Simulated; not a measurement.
# Rb2Cl6Pb, PBE: a self-consistent calculation at fixed positions

Program: an electronic-structure code (development build), plane waves with its own PAW datasets. The cell is a slab in vacuum. It was generated, and needn't be a real material.

## Input

Lengths are in Å, energies in eV and positions fractional. Keys for the starting density, mixing and convergence are left out.

```yaml
crystal:
  lattice:
    - [7.101341, 0.0, 0.0]
    - [3.550423, -6.376315, 0.0]
    - [0.0, 0.0, 16.093428]
  atoms:
    - { symbol: Rb, position: [0.517713, 0.505257, 0.26623] }
    - { symbol: Rb, position: [0.840088, 0.838109, 0.099103] }
    - { symbol: Cl, position: [0.018781, 0.506652, 0.267048] }
    - { symbol: Cl, position: [0.342054, 0.32922, 0.095516] }
    - { symbol: Cl, position: [0.341175, 0.850221, 0.096346] }
    - { symbol: Cl, position: [0.024485, 0.023748, 0.261008] }
    - { symbol: Cl, position: [0.496373, 0.011734, 0.268099] }
    - { symbol: Cl, position: [0.855166, 0.319087, 0.090127] }
    - { symbol: Pb, position: [0.189025, 0.173601, 0.176901] }
kpoints:
  mp_grid: { grid: [3, 3, 1], shift: [0.0, 0.0, 0.0] }
magnetization:
  spin_polarized: false
scf:
  occupations: { method: fermi_dirac }
  lower_state_search: "off"
hamiltonian:
  pseudopotentials: { kind: paw }
  xc: pbe
basis:
  ecutwfc: 420
```

## Result

- Free energy: -24928.7924 eV per cell, -2769.8658 eV per atom (its zero depends on the PAW datasets)
- Energy extrapolated to zero smearing: -24928.7924 eV per cell
- Valence electrons: 74
- k-points at the start of the run: 5
- Spin: not polarised

Electrons near each atom are the smooth valence density's integral over a sphere (radii in Å: Rb 1.40, Cl 1.28, Pb 1.40). The spheres may overlap, only waves up to 11 Å⁻¹ are summed, and the values aren't ionic charges.

| Atom | Electrons |
|---|---|
| Rb 1 | 7.43 |
| Rb 2 | 7.43 |
| Cl 3 | 6.20 |
| Cl 4 | 6.28 |
| Cl 5 | 6.25 |
| Cl 6 | 6.26 |
| Cl 7 | 6.25 |
| Cl 8 | 6.22 |
| Pb 9 | 12.24 |

Long-wave Fourier components of the smooth valence density, as its integral over the cell times exp(-iG·r), in electrons:

| h k l | d, Å | Re | Im |
|---|---|---|---|
| 0 0 1 | 16.093 | 27.3 | -57.8 |
| 0 0 2 | 8.047 | -24.3 | -29.8 |
| 0 1 0 | 6.376 | 6.14 | -11.1 |
| 1 0 0 | 6.204 | 4.23 | -11.1 |
| 1 1 0 | 6.204 | -7.80 | -9.76 |
| 0 1 1 | 5.928 | -5.55 | -9.34 |
| 0 1 -1 | 5.928 | 13.5 | 0.30 |
| 1 0 1 | 5.789 | -7.09 | -7.30 |
| 1 0 -1 | 5.789 | 13.0 | -0.77 |
| 1 1 1 | 5.789 | -12.3 | 3.10 |
| 1 1 -1 | 5.789 | 4.91 | -9.97 |
| 0 0 3 | 5.364 | -9.26 | 1.76 |
| 0 1 2 | 4.997 | -8.68 | -0.18 |
| 0 1 -2 | 4.997 | 5.25 | 11.9 |

This state isn't known to be the ground state.
